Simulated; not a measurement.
# Na6Al2P4, PBE: a self-consistent calculation at fixed positions

Program: an electronic-structure code (development build), plane waves with its own PAW datasets. The cell is strained, with displaced atoms. It was generated, and needn't be a real material.

## Input

Lengths are in Å, energies in eV and positions fractional. Keys for the starting density, mixing and convergence are left out.

```yaml
crystal:
  lattice:
    - [0.214455, -0.000135, 6.078022]
    - [6.572904, -0.00426, 0.239016]
    - [3.175075, 6.466758, -2.919649]
  atoms:
    - { symbol: Na, position: [0.24317, 0.507466, 0.025775] }
    - { symbol: Na, position: [0.790941, 0.498229, 0.986572] }
    - { symbol: Al, position: [0.234301, 0.012706, 0.981967] }
    - { symbol: Al, position: [0.725379, 0.990009, 0.978911] }
    - { symbol: P, position: [0.092844, 0.083771, 0.205317] }
    - { symbol: P, position: [0.84786, 0.897414, 0.794032] }
    - { symbol: P, position: [0.362513, 0.337055, 0.78277] }
    - { symbol: P, position: [0.597251, 0.69659, 0.22292] }
    - { symbol: Na, position: [0.313068, 0.999007, 0.619135] }
    - { symbol: Na, position: [0.680264, 0.031779, 0.335675] }
    - { symbol: Na, position: [0.196928, 0.599426, 0.389987] }
    - { symbol: Na, position: [0.819092, 0.33932, 0.663698] }
kpoints:
  mp_grid: { grid: [4, 3, 3], shift: [0.0, 0.5, 0.5] }
magnetization:
  spin_polarized: false
scf:
  occupations: { method: fermi_dirac }
  lower_state_search: "off"
hamiltonian:
  pseudopotentials: { kind: paw }
  xc: pbe
basis:
  ecutwfc: 420
```

## Result

- Free energy: -13020.9467 eV per cell, -1085.0789 eV per atom (its zero depends on the PAW datasets)
- Energy extrapolated to zero smearing: -13020.9466 eV per cell
- Valence electrons: 80
- k-points at the start of the run: 19
- Spin: not polarised

Electrons near each atom are the smooth valence density's integral over a sphere (radii in Å: Na 1.40, Al 1.40, P 1.39). The spheres may overlap, only waves up to 11 Å⁻¹ are summed, and the values aren't ionic charges.

| Atom | Electrons |
|---|---|
| Na 1 | 8.39 |
| Na 2 | 8.45 |
| Al 3 | 2.21 |
| Al 4 | 2.42 |
| P 5 | 4.56 |
| P 6 | 4.72 |
| P 7 | 4.50 |
| P 8 | 4.49 |
| Na 9 | 8.30 |
| Na 10 | 8.30 |
| Na 11 | 8.33 |
| Na 12 | 8.36 |

Long-wave Fourier components of the smooth valence density, as the integral over the cell of the density times exp(-iG·r), in electrons:

| h k l | d, Å | Re | Im |
|---|---|---|---|
| 0 0 1 | 6.469 | 3.60 | 0.14 |
| 0 1 0 | 5.854 | -3.84 | -2.63 |
| 0 1 1 | 5.848 | -3.30 | 0.22 |
| 1 0 0 | 5.492 | 1.56 | -0.37 |
| 1 0 -1 | 5.492 | 4.74 | 1.80 |
| 1 1 0 | 4.622 | -1.10 | 1.79 |
| 1 -1 -1 | 4.303 | -3.10 | 0.02 |
| 1 1 -1 | 3.762 | -14.0 | -0.68 |
| 1 1 1 | 3.759 | 8.82 | -0.60 |
| 0 1 -1 | 3.606 | -22.6 | 1.43 |
| 0 1 2 | 3.602 | -23.9 | 1.92 |
| 1 -1 0 | 3.584 | -12.5 | 4.44 |
| 1 -1 -2 | 3.581 | 5.82 | -3.36 |
| 1 0 1 | 3.515 | 1.01 | 4.94 |

This state isn't known to be the ground state.
